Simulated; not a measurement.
# Cu4Sc4O8, PBE: a self-consistent calculation at fixed positions

Program: an electronic-structure code (development build), plane waves with its own PAW datasets. The cell is a slab in vacuum. It was generated, and needn't be a real material.

## Input

Lengths are in Å, energies in eV and positions fractional. Keys for the starting density, mixing and convergence are left out.

```yaml
crystal:
  lattice:
    - [3.305253, 0.0, 0.0]
    - [1.902494, 11.680435, 0.0]
    - [0.0, 0.0, 16.098342]
  atoms:
    - { symbol: Cu, position: [0.749398, 0.305728, 0.155119] }
    - { symbol: Cu, position: [0.220054, 0.36851, 0.314081] }
    - { symbol: Cu, position: [0.022485, 0.792281, 0.123417] }
    - { symbol: Cu, position: [0.481628, 0.847187, 0.293243] }
    - { symbol: Sc, position: [0.39484, 0.051189, 0.13766] }
    - { symbol: Sc, position: [0.85372, 0.103585, 0.30194] }
    - { symbol: Sc, position: [0.156766, 0.515083, 0.05121] }
    - { symbol: Sc, position: [0.588183, 0.580521, 0.221538] }
    - { symbol: O, position: [0.38962, 0.093473, 0.013137] }
    - { symbol: O, position: [0.801782, 0.152877, 0.179932] }
    - { symbol: O, position: [0.075423, 0.646184, 0.150806] }
    - { symbol: O, position: [0.57366, 0.700749, 0.317892] }
    - { symbol: O, position: [0.71343, 0.460675, 0.131438] }
    - { symbol: O, position: [0.159166, 0.513876, 0.294086] }
    - { symbol: O, position: [0.956118, 0.948866, 0.097618] }
    - { symbol: O, position: [0.406205, 0.004569, 0.265847] }
kpoints:
  mp_grid: { grid: [6, 2, 1], shift: [0.0, 0.5, 0.0] }
magnetization:
  spin_polarized: false
scf:
  occupations: { method: fermi_dirac }
  lower_state_search: "off"
hamiltonian:
  pseudopotentials: { kind: paw }
  xc: pbe
basis:
  ecutwfc: 420
```

## Result

- Free energy: -39585.1774 eV per cell, -2474.0736 eV per atom (its zero depends on the PAW datasets)
- Energy extrapolated to zero smearing: -39584.9363 eV per cell
- Valence electrons: 168
- k-points at the start of the run: 6
- Spin: not polarised

Electrons near each atom are the smooth valence density's integral over a sphere (radii in Å: Cu 1.40, Sc 1.40, O 0.95). The spheres may overlap, only waves up to 11 Å⁻¹ are summed, and the values aren't ionic charges.

| Atom | Electrons |
|---|---|
| Cu 1 | 18.89 |
| Cu 2 | 18.71 |
| Cu 3 | 19.00 |
| Cu 4 | 18.98 |
| Sc 5 | 9.99 |
| Sc 6 | 9.67 |
| Sc 7 | 9.45 |
| Sc 8 | 10.01 |
| O 9 | 5.31 |
| O 10 | 5.76 |
| O 11 | 5.75 |
| O 12 | 5.54 |
| O 13 | 5.72 |
| O 14 | 5.67 |
| O 15 | 5.60 |
| O 16 | 5.74 |

Long-wave Fourier components of the smooth valence density, as its integral over the cell times exp(-iG·r), in electrons:

| h k l | d, Å | Re | Im |
|---|---|---|---|
| 0 0 1 | 16.098 | 43.3 | -132 |
| 0 1 0 | 11.680 | -1.82 | 1.52 |
| 0 1 1 | 9.454 | 3.49 | 3.43 |
| 0 1 -1 | 9.454 | -0.12 | -0.93 |
| 0 0 2 | 8.049 | -58.1 | -39.2 |
| 0 1 2 | 6.628 | 3.80 | -1.26 |
| 0 1 -2 | 6.628 | -0.79 | 0.95 |
| 0 2 0 | 5.840 | 2.17 | 15.9 |
| 0 2 1 | 5.490 | 21.4 | -3.30 |
| 0 2 -1 | 5.490 | -12.5 | -9.96 |
| 0 0 3 | 5.366 | 0.12 | 2.73 |
| 0 1 3 | 4.876 | 3.12 | 3.20 |
| 0 1 -3 | 4.876 | -2.93 | 1.34 |
| 0 2 2 | 4.727 | 1.40 | -7.70 |

This state isn't known to be the ground state.
